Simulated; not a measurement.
# Pd4Ga4, HSE06: a self-consistent calculation at fixed positions

Program: an electronic-structure code (development build), plane waves with its own PAW datasets. The cell matches entry 8103055 of the Crystallography Open Database, at 1.015 times its volume per atom.

## Input

Lengths are in Å, energies in eV and positions fractional. Keys for the starting density, mixing and convergence are left out.

```yaml
crystal:
  lattice:
    - [4.920895, 0.0, 0.0]
    - [0.0, 4.920895, 0.0]
    - [0.0, 0.0, 4.920895]
  atoms:
    - { symbol: Pd, position: [0.3924, 0.3924, 0.3924] }
    - { symbol: Pd, position: [0.1076, 0.6076, 0.8924] }
    - { symbol: Pd, position: [0.8924, 0.1076, 0.6076] }
    - { symbol: Pd, position: [0.6076, 0.8924, 0.1076] }
    - { symbol: Ga, position: [0.09295, 0.09295, 0.09295] }
    - { symbol: Ga, position: [0.40705, 0.90705, 0.59295] }
    - { symbol: Ga, position: [0.59295, 0.40705, 0.90705] }
    - { symbol: Ga, position: [0.90705, 0.59295, 0.40705] }
kpoints:
  mp_grid: { grid: [2, 2, 2], shift: [0, 0, 0] }
magnetization:
  spin_polarized: false
scf:
  occupations: { method: fermi_dirac }
hamiltonian:
  pseudopotentials: { kind: paw }
  xc: hse06
basis:
  ecutwfc: 420
```

## Result

The hybrid ran on the mesh above. Its free energy and density were then corrected to a 4×4×4 mesh, by adding the change that a PBE run showed between the two meshes.

- Free energy: -43041.2192 eV per cell, -5380.1524 eV per atom (its zero depends on the PAW datasets)
- Valence electrons: 124
- k-points at the start of the run: 4
- Spin: not polarised

Electrons near each atom are the smooth valence density's integral over a sphere (radii in Å: Pd 1.40, Ga 1.40). The spheres may overlap, only waves up to 11 Å⁻¹ are summed, and the values aren't ionic charges.

| Atom | Electrons |
|---|---|
| Pd 1 | 17.49 |
| Pd 2 | 17.49 |
| Pd 3 | 17.49 |
| Pd 4 | 17.49 |
| Ga 5 | 12.22 |
| Ga 6 | 12.22 |
| Ga 7 | 12.22 |
| Ga 8 | 12.22 |

Long-wave Fourier components of the smooth valence density, as its integral over the cell times exp(-iG·r), in electrons:

| h k l | d, Å | Re | Im |
|---|---|---|---|
| 0 1 1 | 3.480 | 0.00 | 7.41 |
| 0 1 -1 | 3.480 | 0.00 | 7.41 |
| 1 0 1 | 3.480 | 0.00 | 7.41 |
| 1 0 -1 | 3.480 | 0.00 | -7.41 |
| 1 1 0 | 3.480 | 0.00 | 7.41 |
| 1 -1 0 | 3.480 | 0.00 | 7.41 |
| 1 1 1 | 2.841 | -0.74 | 16.8 |
| 1 1 -1 | 2.841 | -0.74 | -16.8 |
| 1 -1 1 | 2.841 | -0.74 | -16.8 |
| 1 -1 -1 | 2.841 | -0.74 | 16.8 |
| 0 0 2 | 2.460 | 21.0 | 0.00 |
| 0 2 0 | 2.460 | 21.0 | 0.00 |
| 2 0 0 | 2.460 | 21.0 | 0.00 |
| 0 1 2 | 2.201 | 0.00 | -48.6 |

This state isn't known to be the ground state.
